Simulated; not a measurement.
# Ba2PdO3, a composed functional: a self-consistent calculation at fixed positions

Program: an electronic-structure code (development build), plane waves with its own PAW datasets. The cell is strained, with displaced atoms. It was generated, and needn't be a real material.

## Input

Lengths are in Å, energies in eV and positions fractional. Keys for the starting density, mixing and convergence are left out.

```yaml
crystal:
  lattice:
    - [-0.02046, -0.025946, 3.835455]
    - [0.214801, -4.160278, 0.027595]
    - [6.702102, 1.742087, -1.967085]
  atoms:
    - { symbol: Ba, position: [0.353023, 0.339853, 0.708937] }
    - { symbol: Ba, position: [0.636495, 0.657114, 0.309845] }
    - { symbol: Pd, position: [0.993304, 0.070159, 0.993524], spin: 1.0 }
    - { symbol: O, position: [0.009201, 0.504603, 0.995343] }
    - { symbol: O, position: [0.139677, 0.10424, 0.281303] }
    - { symbol: O, position: [0.879773, 0.807789, 0.719238] }
kpoints:
  mp_grid: { grid: [3, 3, 2], shift: [0, 0, 0] }
magnetization:
  spin_polarized: true
scf:
  occupations: { method: fermi_dirac, width: 0.0831 }
hamiltonian:
  pseudopotentials: { kind: paw }
  xc: { exchange: pbe, correlation: pbe, exx: { coeff: 0.069 } }
basis:
  ecutwfc: 420
```

## Result

The hybrid ran on the mesh above. Its free energy and density were then corrected to a 5×5×3 mesh, by adding the change that a PBE run showed between the two meshes.

- Free energy: -20579.1250 eV per cell, -3429.8542 eV per atom (its zero depends on the PAW datasets)
- Valence electrons: 56
- k-points at the start of the run: 10
- Spin: collinear, with every site's spin moment under 0.01 μB

Electrons near each atom are the smooth valence density's integral over a sphere (radii in Å: Ba 1.40, Pd 1.40, O 0.95). The spheres may overlap, only waves up to 11 Å⁻¹ are summed, and the values aren't ionic charges.

| Atom | Electrons |
|---|---|
| Ba 1 | 7.42 |
| Ba 2 | 7.40 |
| Pd 3 | 17.89 |
| O 4 | 5.72 |
| O 5 | 5.63 |
| O 6 | 5.63 |

Long-wave Fourier components of the smooth valence density, as its integral over the cell times exp(-iG·r), in electrons:

| h k l | d, Å | Re | Im |
|---|---|---|---|
| 0 0 1 | 6.772 | 15.0 | 1.14 |
| 0 1 0 | 4.082 | 7.65 | -4.16 |
| 0 1 -1 | 3.853 | 7.27 | -4.57 |
| 1 0 -1 | 3.701 | 19.0 | -1.24 |
| 1 0 0 | 3.679 | 19.1 | -0.36 |
| 0 0 2 | 3.386 | 1.51 | 2.15 |
| 0 1 1 | 3.223 | 5.75 | -7.50 |
| 1 0 -2 | 2.940 | 13.9 | 0.48 |
| 0 1 -2 | 2.907 | 3.99 | -6.63 |
| 1 0 1 | 2.906 | 14.0 | 1.11 |
| 1 1 -1 | 2.835 | 20.3 | -1.68 |
| 1 -1 0 | 2.795 | 19.4 | 2.47 |
| 1 1 0 | 2.675 | 2.23 | -4.06 |
| 1 -1 -1 | 2.658 | 0.53 | 5.34 |

This state isn't known to be the ground state.
